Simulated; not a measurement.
# CdCr3N, PBE: a self-consistent calculation at fixed positions

Program: an electronic-structure code (development build), plane waves with its own PAW datasets. The cell is a known structure type with other elements put in, at an estimated volume. It was generated, and needn't be a real material.

## Input

Lengths are in Å, energies in eV and positions fractional. Keys for the starting density, mixing and convergence are left out.

```yaml
crystal:
  lattice:
    - [3.93965102, 0.0, 0.0]
    - [0.0, 3.93965102, 0.0]
    - [0.0, 0.0, 3.93965102]
  atoms:
    - { symbol: Cd, position: [0.0, 0.0, 0.0] }
    - { symbol: Cr, position: [0.0, 0.5, 0.5] }
    - { symbol: Cr, position: [0.5, 0.0, 0.5] }
    - { symbol: Cr, position: [0.5, 0.5, 0.0] }
    - { symbol: "N", position: [0.5, 0.5, 0.5] }
kpoints:
  mp_grid: { grid: [5, 5, 5], shift: [0.0, 0.0, 0.0] }
magnetization:
  spin_polarized: false
scf:
  occupations: { method: fermi_dirac }
  lower_state_search: "off"
hamiltonian:
  pseudopotentials: { kind: paw }
  xc: pbe
basis:
  ecutwfc: 420
```

## Result

- Free energy: -18771.5719 eV per cell, -3754.3144 eV per atom (its zero depends on the PAW datasets)
- Energy extrapolated to zero smearing: -18771.4699 eV per cell
- Valence electrons: 67
- k-points at the start of the run: 10
- Spin: not polarised

Electrons near each atom are the smooth valence density's integral over a sphere (radii in Å: Cd 1.40, Cr 1.40, N 1.02). The spheres may overlap, only waves up to 11 Å⁻¹ are summed, and the values aren't ionic charges.

| Atom | Electrons |
|---|---|
| Cd 1 | 19.13 |
| Cr 2 | 13.83 |
| Cr 3 | 13.83 |
| Cr 4 | 13.83 |
| N 5 | 5.17 |

Long-wave Fourier components of the smooth valence density, as its integral over the cell times exp(-iG·r), in electrons:

| h k l | d, Å | Re | Im |
|---|---|---|---|
| 0 0 1 | 3.940 | 0.84 | 0.00 |
| 0 1 0 | 3.940 | 0.84 | 0.00 |
| 1 0 0 | 3.940 | 0.84 | 0.00 |
| 0 1 1 | 2.786 | 6.96 | 0.00 |
| 0 1 -1 | 2.786 | 6.96 | 0.00 |
| 1 0 1 | 2.786 | 6.96 | 0.00 |
| 1 0 -1 | 2.786 | 6.96 | 0.00 |
| 1 1 0 | 2.786 | 6.96 | 0.00 |
| 1 -1 0 | 2.786 | 6.96 | 0.00 |
| 1 1 1 | 2.275 | 30.6 | 0.00 |
| 1 1 -1 | 2.275 | 30.6 | 0.00 |
| 1 -1 1 | 2.275 | 30.6 | 0.00 |
| 1 -1 -1 | 2.275 | 30.6 | 0.00 |
| 0 0 2 | 1.970 | 30.5 | 0.00 |

This state isn't known to be the ground state.
